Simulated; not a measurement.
# V6Sm2B2, PBE +U: a self-consistent calculation at fixed positions

Program: an electronic-structure code (development build), plane waves with its own PAW datasets. The cell is a known structure type with other elements put in, at an estimated volume. It was generated, and needn't be a real material.

## Input

Lengths are in Å, energies in eV and positions fractional. Keys for the starting density, mixing and convergence are left out.

```yaml
crystal:
  lattice:
    - [8.29654947, 0.0, 0.0]
    - [0.0, 4.14827474, 0.0]
    - [0.0, 0.0, 4.14827474]
  atoms:
    - { symbol: V, position: [0.0, 0.5, 0.5], spin: 2.0 }
    - { symbol: V, position: [0.5, 0.5, 0.5], spin: -2.0 }
    - { symbol: V, position: [0.25, 0.0, 0.5], spin: 2.0 }
    - { symbol: V, position: [0.75, 0.0, 0.5], spin: -2.0 }
    - { symbol: V, position: [0.25, 0.5, 0.0], spin: 2.0 }
    - { symbol: V, position: [0.75, 0.5, 0.0], spin: -2.0 }
    - { symbol: Sm, position: [0.0, 0.0, 0.0], spin: 5.0 }
    - { symbol: Sm, position: [0.5, 0.0, 0.0], spin: -5.0 }
    - { symbol: B, position: [0.25, 0.5, 0.5] }
    - { symbol: B, position: [0.75, 0.5, 0.5] }
kpoints:
  mp_grid: { grid: [2, 4, 4], shift: [0.0, 0.5, 0.5] }
magnetization:
  spin_polarized: true
scf:
  occupations: { method: fermi_dirac, width: 0.0552 }
hamiltonian:
  pseudopotentials: { kind: paw }
  xc: pbe
  hubbard:
    projectors: atomic
    sites:
      - { species: Sm, l: f, u_eff: 5.67 }
      - { species: V, l: d, u_eff: 3.0 }
basis:
  ecutwfc: 420
```

## Result

- Free energy: -34251.7947 eV per cell, -3425.1795 eV per atom (its zero depends on the PAW datasets)
- Energy extrapolated to zero smearing: -34251.7780 eV per cell
- Valence electrons: 116
- k-points at the start of the run: 16 (the crystal's symmetry wasn't imposed)
- Spin: collinear
- Total spin moment of the cell: about 0.0 μB

Electrons near each atom are the smooth valence density's integral over a sphere (radii in Å: V 1.40, Sm 1.40, B 1.15). The spheres may overlap, only waves up to 11 Å⁻¹ are summed, and the values aren't ionic charges. The spin moments are the program's own, from other spheres that don't overlap.

| Atom | Electrons | Spin moment, μB |
|---|---|---|
| V 1 | 12.56 | -2.00 |
| V 2 | 12.56 | 2.00 |
| V 3 | 12.56 | 2.09 |
| V 4 | 12.56 | -2.09 |
| V 5 | 12.56 | -2.09 |
| V 6 | 12.56 | 2.09 |
| Sm 7 | 14.18 | 5.68 |
| Sm 8 | 14.18 | -5.68 |
| B 9 | 3.41 | 0.00 |
| B 10 | 3.41 | 0.00 |

Long-wave Fourier components of the smooth valence density, as its integral over the cell times exp(-iG·r), in electrons:

| h k l | d, Å | Re | Im |
|---|---|---|---|
| 0 0 1 | 4.148 | -1.81 | 0.00 |
| 0 1 0 | 4.148 | -1.81 | 0.00 |
| 2 0 0 | 4.148 | -1.80 | 0.00 |
| 0 1 1 | 2.933 | 3.62 | 0.00 |
| 0 1 -1 | 2.933 | 3.62 | 0.00 |
| 2 0 1 | 2.933 | 3.62 | 0.11 |
| 2 0 -1 | 2.933 | 3.62 | 0.11 |
| 2 1 0 | 2.933 | 3.62 | -0.11 |
| 2 -1 0 | 2.933 | 3.62 | -0.11 |
| 2 1 1 | 2.395 | 53.5 | 0.00 |
| 2 1 -1 | 2.395 | 53.5 | 0.00 |
| 2 -1 1 | 2.395 | 53.5 | 0.00 |
| 2 -1 -1 | 2.395 | 53.5 | 0.00 |
| 0 0 2 | 2.074 | 48.2 | 0.00 |

This state isn't known to be the ground state. An open f shell has many self-consistent states, and a run often ends in a higher one.
